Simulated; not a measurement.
# Co3Al9, r2SCAN: a self-consistent calculation at fixed positions

Program: an electronic-structure code (development build), plane waves with its own PAW datasets. The cell is disordered. It was generated, and needn't be a real material.

## Input

Lengths are in Å, energies in eV and positions fractional. Keys for the starting density, mixing and convergence are left out.

```yaml
crystal:
  lattice:
    - [6.519916, 0.394345, 0.133321]
    - [0.580133, 5.07012, -1.256259]
    - [-0.416132, 1.073007, 5.429342]
  atoms:
    - { symbol: Co, position: [0.469633, 0.244536, 0.533249] }
    - { symbol: Co, position: [0.957781, 0.768312, 0.733772] }
    - { symbol: Co, position: [0.299053, 0.880764, 0.927249] }
    - { symbol: Al, position: [0.815601, 0.270405, 0.276401] }
    - { symbol: Al, position: [0.806038, 0.795085, 0.289775] }
    - { symbol: Al, position: [0.646766, 0.039816, 0.93265] }
    - { symbol: Al, position: [0.181918, 0.361596, 0.870405] }
    - { symbol: Al, position: [0.119483, 0.07608, 0.515376] }
    - { symbol: Al, position: [0.471016, 0.466525, 0.134441] }
    - { symbol: Al, position: [0.133389, 0.480359, 0.314083] }
    - { symbol: Al, position: [0.704788, 0.48074, 0.804152] }
    - { symbol: Al, position: [0.4352, 0.747339, 0.507974] }
kpoints:
  mp_grid: { grid: [3, 4, 3], shift: [0.0, 0.5, 0.5] }
magnetization:
  spin_polarized: false
scf:
  occupations: { method: fermi_dirac }
  lower_state_search: "off"
hamiltonian:
  pseudopotentials: { kind: paw }
  xc: r2scan
basis:
  ecutwfc: 500
```

## Result

- Free energy: -20253.3974 eV per cell, -1687.7831 eV per atom (its zero depends on the PAW datasets)
- Energy extrapolated to zero smearing: -20253.2635 eV per cell
- Valence electrons: 78
- k-points at the start of the run: 18
- Spin: not polarised

Electrons near each atom are the smooth valence density's integral over a sphere (radii in Å: Co 1.39, Al 1.40). The spheres may overlap, only waves up to 11 Å⁻¹ are summed, and the values aren't ionic charges.

| Atom | Electrons |
|---|---|
| Co 1 | 16.71 |
| Co 2 | 16.65 |
| Co 3 | 16.51 |
| Al 4 | 2.42 |
| Al 5 | 2.23 |
| Al 6 | 2.36 |
| Al 7 | 2.29 |
| Al 8 | 2.46 |
| Al 9 | 2.63 |
| Al 10 | 2.43 |
| Al 11 | 2.25 |
| Al 12 | 2.28 |

Long-wave Fourier components of the smooth valence density, as its integral over the cell times exp(-iG·r), in electrons:

| h k l | d, Å | Re | Im |
|---|---|---|---|
| 1 0 0 | 6.441 | -5.55 | -12.5 |
| 0 0 1 | 5.538 | -3.21 | 22.8 |
| 0 1 0 | 5.178 | 10.6 | 8.58 |
| 1 1 0 | 4.398 | 0.80 | 15.0 |
| 1 0 -1 | 4.273 | 3.28 | -16.4 |
| 1 0 1 | 4.129 | 10.4 | -0.38 |
| 0 1 -1 | 3.879 | 22.3 | 12.4 |
| 1 -1 0 | 3.751 | -3.85 | -31.3 |
| 0 1 1 | 3.693 | -7.25 | 25.9 |
| 1 1 -1 | 3.559 | 17.3 | -22.6 |
| 1 1 1 | 3.339 | -1.67 | -23.4 |
| 2 0 0 | 3.221 | 11.7 | 17.9 |
| 1 -1 1 | 3.128 | 5.36 | 8.17 |
| 1 -1 -1 | 3.083 | -30.5 | 7.71 |

This state isn't known to be the ground state.
